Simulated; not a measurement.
# Tl3AsS3, r2SCAN: a self-consistent calculation at fixed positions

Program: an electronic-structure code (development build), plane waves with its own PAW datasets. The cell is strained, with displaced atoms. It was generated, and needn't be a real material.

## Input

Lengths are in Å, energies in eV and positions fractional. Keys for the starting density, mixing and convergence are left out.

```yaml
crystal:
  lattice:
    - [6.058483, 0.017771, -0.00076]
    - [-1.639631, 5.763582, -0.000459]
    - [-1.663836, -2.176595, 5.377651]
  atoms:
    - { symbol: Tl, position: [0.006632, 0.002872, 0.596083] }
    - { symbol: Tl, position: [0.600417, 0.99139, 0.963926] }
    - { symbol: Tl, position: [0.003556, 0.611885, 0.996483] }
    - { symbol: As, position: [0.435635, 0.445423, 0.444998] }
    - { symbol: S, position: [0.439213, 0.420019, 0.049678] }
    - { symbol: S, position: [0.069619, 0.416188, 0.457097] }
    - { symbol: S, position: [0.420542, 0.076364, 0.412744] }
kpoints:
  mp_grid: { grid: [4, 4, 4], shift: [0.5, 0.0, 0.5] }
magnetization:
  spin_polarized: false
scf:
  occupations: { method: fermi_dirac }
  lower_state_search: "off"
hamiltonian:
  pseudopotentials: { kind: paw }
  xc: r2scan
basis:
  ecutwfc: 500
```

## Result

- Free energy: -41960.2314 eV per cell, -5994.3188 eV per atom (its zero depends on the PAW datasets)
- Energy extrapolated to zero smearing: -41960.2311 eV per cell
- Valence electrons: 72
- k-points at the start of the run: 32
- Spin: not polarised

Electrons near each atom are the smooth valence density's integral over a sphere (radii in Å: Tl 1.40, As 1.40, S 1.32). The spheres may overlap, only waves up to 11 Å⁻¹ are summed, and the values aren't ionic charges.

| Atom | Electrons |
|---|---|
| Tl 1 | 11.20 |
| Tl 2 | 11.16 |
| Tl 3 | 11.16 |
| As 4 | 14.29 |
| S 5 | 5.25 |
| S 6 | 5.36 |
| S 7 | 5.41 |

Long-wave Fourier components of the smooth valence density, as its integral over the cell times exp(-iG·r), in electrons:

| h k l | d, Å | Re | Im |
|---|---|---|---|
| 1 0 0 | 5.399 | -3.78 | -5.56 |
| 0 0 1 | 5.377 | -4.32 | -1.04 |
| 0 1 0 | 5.348 | -3.39 | -4.00 |
| 1 0 -1 | 4.832 | 5.12 | 2.28 |
| 1 -1 0 | 4.803 | 6.49 | 0.00 |
| 0 1 -1 | 4.795 | 5.56 | 1.00 |
| 1 1 -1 | 3.588 | -21.2 | 3.71 |
| 1 -1 -1 | 3.582 | -21.2 | -1.11 |
| 1 -1 1 | 3.582 | -24.4 | -1.36 |
| 1 0 1 | 3.245 | -2.22 | 17.3 |
| 1 1 0 | 3.241 | -0.92 | 17.6 |
| 0 1 1 | 3.234 | -0.60 | 19.0 |
| 2 0 -1 | 2.890 | -9.43 | -11.3 |
| 2 -1 0 | 2.882 | -8.19 | -11.0 |

This state isn't known to be the ground state.
